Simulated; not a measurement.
# SnH6K2O6, PBE: a self-consistent calculation at fixed positions

Program: an electronic-structure code (development build), plane waves with its own PAW datasets. The cell is disordered. It was generated, and needn't be a real material.

## Input

Lengths are in Å, energies in eV and positions fractional. Keys for the starting density, mixing and convergence are left out.

```yaml
crystal:
  lattice:
    - [6.458329, -0.634891, -0.2545]
    - [-1.03098, 5.665448, -0.41066]
    - [0.435705, -0.336913, 5.063884]
  atoms:
    - { symbol: Sn, position: [0.921938, 0.42907, 0.206153] }
    - { symbol: H, position: [0.84011, 0.052067, 0.234089] }
    - { symbol: H, position: [0.611023, 0.282752, 0.035862] }
    - { symbol: H, position: [0.023466, 0.421471, 0.79408] }
    - { symbol: H, position: [0.233066, 0.742185, 0.935763] }
    - { symbol: H, position: [0.796151, 0.817899, 0.284664] }
    - { symbol: H, position: [0.460912, 0.428707, 0.037451] }
    - { symbol: K, position: [0.881325, 0.798604, 0.779612] }
    - { symbol: K, position: [0.396856, 0.785168, 0.396293] }
    - { symbol: O, position: [0.057137, 0.990676, 0.310211] }
    - { symbol: O, position: [0.367851, 0.257964, 0.340201] }
    - { symbol: O, position: [0.120136, 0.291923, 0.529131] }
    - { symbol: O, position: [0.771947, 0.2423, 0.787733] }
    - { symbol: O, position: [0.430568, 0.362048, 0.719246] }
    - { symbol: O, position: [0.636469, 0.274729, 0.489371] }
kpoints:
  mp_grid: { grid: [3, 3, 4], shift: [0.5, 0.5, 0.5] }
magnetization:
  spin_polarized: false
scf:
  occupations: { method: fermi_dirac }
  lower_state_search: "off"
hamiltonian:
  pseudopotentials: { kind: paw }
  xc: pbe
basis:
  ecutwfc: 420
```

## Result

- Free energy: -12575.6599 eV per cell, -838.3773 eV per atom (its zero depends on the PAW datasets)
- Energy extrapolated to zero smearing: -12575.5561 eV per cell
- Valence electrons: 74
- k-points at the start of the run: 18
- Spin: not polarised

Electrons near each atom are the smooth valence density's integral over a sphere (radii in Å: Sn 1.40, H 0.66, K 1.40, O 0.95). The spheres may overlap, only waves up to 11 Å⁻¹ are summed, and the values aren't ionic charges.

| Atom | Electrons |
|---|---|
| Sn 1 | 12.10 |
| H 2 | 0.52 |
| H 3 | 0.48 |
| H 4 | 0.48 |
| H 5 | 0.53 |
| H 6 | 0.53 |
| H 7 | 0.48 |
| K 8 | 7.87 |
| K 9 | 7.85 |
| O 10 | 5.33 |
| O 11 | 5.27 |
| O 12 | 5.33 |
| O 13 | 5.41 |
| O 14 | 5.28 |
| O 15 | 5.34 |

Long-wave Fourier components of the smooth valence density, as its integral over the cell times exp(-iG·r), in electrons:

| h k l | d, Å | Re | Im |
|---|---|---|---|
| 1 0 0 | 6.251 | 7.79 | 4.45 |
| 0 1 0 | 5.501 | -7.43 | -16.6 |
| 0 0 1 | 5.035 | -13.9 | -7.24 |
| 1 -1 0 | 4.814 | -2.59 | -5.21 |
| 0 1 -1 | 4.009 | -2.44 | 5.84 |
| 1 0 1 | 3.945 | 0.24 | 3.21 |
| 1 0 -1 | 3.898 | 13.6 | 13.0 |
| 1 -1 1 | 3.739 | -2.85 | 6.27 |
| 1 1 0 | 3.673 | 3.02 | 0.38 |
| 0 1 1 | 3.476 | -3.32 | 6.47 |
| 1 -1 -1 | 3.268 | -3.64 | -9.08 |
| 2 0 0 | 3.126 | 7.28 | 14.9 |
| 1 1 -1 | 3.100 | 13.5 | -2.60 |
| 2 -1 0 | 3.094 | 3.65 | -7.52 |

This state isn't known to be the ground state.
